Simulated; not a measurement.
# LaIrAl4Si2, r2SCAN with spin-orbit coupling: a self-consistent calculation at fixed positions

Program: an electronic-structure code (development build), plane waves with its own PAW datasets. The cell is a known structure type with other elements put in, then strained and with its atoms displaced. It was generated, and needn't be a real material.

## Input

Lengths are in Å, energies in eV and positions fractional. Keys for the starting density, mixing and convergence are left out.

```yaml
crystal:
  lattice:
    - [4.145828, -0.017274, -0.044088]
    - [-0.017274, 4.187022, -0.015094]
    - [-0.086925, -0.029759, 8.34565]
  atoms:
    - { symbol: La, position: [0.002427, 0.014503, 0.501963] }
    - { symbol: Ir, position: [0.988218, 0.002373, 0.996427] }
    - { symbol: Al, position: [0.002434, 0.498856, 0.156361] }
    - { symbol: Al, position: [0.474878, 0.994675, 0.173208] }
    - { symbol: Al, position: [0.006478, 0.492312, 0.832395] }
    - { symbol: Al, position: [0.494737, 0.001211, 0.830926] }
    - { symbol: Si, position: [0.504289, 0.502777, 0.347641] }
    - { symbol: Si, position: [0.50239, 0.491841, 0.643009] }
kpoints:
  mp_grid: { grid: [4, 4, 2], shift: [0.5, 0.0, 0.5] }
magnetization:
  noncollinear: true
  spin_orbit: true
scf:
  occupations: { method: fermi_dirac }
hamiltonian:
  pseudopotentials: { kind: paw_fr }
  xc: r2scan
basis:
  ecutwfc: 500
```

## Result

- Free energy: -21618.7104 eV per cell, -2702.3388 eV per atom (its zero depends on the PAW datasets)
- Energy extrapolated to zero smearing: -21618.6553 eV per cell
- Valence electrons: 48
- k-points at the start of the run: 16
- Spin: spinor wavefunctions, with every site's spin moment under 0.01 μB

Electrons near each atom are the smooth valence density's integral over a sphere (radii in Å: La 1.40, Ir 1.40, Al 1.40, Si 1.40). The spheres may overlap, only waves up to 11 Å⁻¹ are summed, and the values aren't ionic charges.

| Atom | Electrons |
|---|---|
| La 1 | 8.24 |
| Ir 2 | 16.43 |
| Al 3 | 2.36 |
| Al 4 | 2.33 |
| Al 5 | 2.36 |
| Al 6 | 2.35 |
| Si 7 | 3.53 |
| Si 8 | 3.52 |

Long-wave Fourier components of the smooth valence density, as its integral over the cell times exp(-iG·r), in electrons:

| h k l | d, Å | Re | Im |
|---|---|---|---|
| 0 0 1 | 8.344 | 7.24 | 0.41 |
| 0 1 0 | 4.187 | 14.9 | -0.89 |
| 0 0 2 | 4.172 | 15.4 | 0.30 |
| 1 0 0 | 4.145 | 14.8 | 0.64 |
| 0 1 -1 | 3.753 | 8.49 | 0.00 |
| 1 0 -1 | 3.744 | 8.95 | 0.36 |
| 0 1 1 | 3.731 | 8.84 | 0.71 |
| 1 0 1 | 3.681 | 8.65 | 1.26 |
| 1 0 -2 | 2.972 | 14.6 | 0.40 |
| 0 1 -2 | 2.966 | 14.3 | -0.94 |
| 1 -1 0 | 2.958 | 13.8 | 1.06 |
| 0 1 2 | 2.945 | 14.0 | -0.07 |
| 1 1 0 | 2.933 | 13.7 | 0.04 |
| 1 0 2 | 2.910 | 14.0 | 1.03 |

This state isn't known to be the ground state.
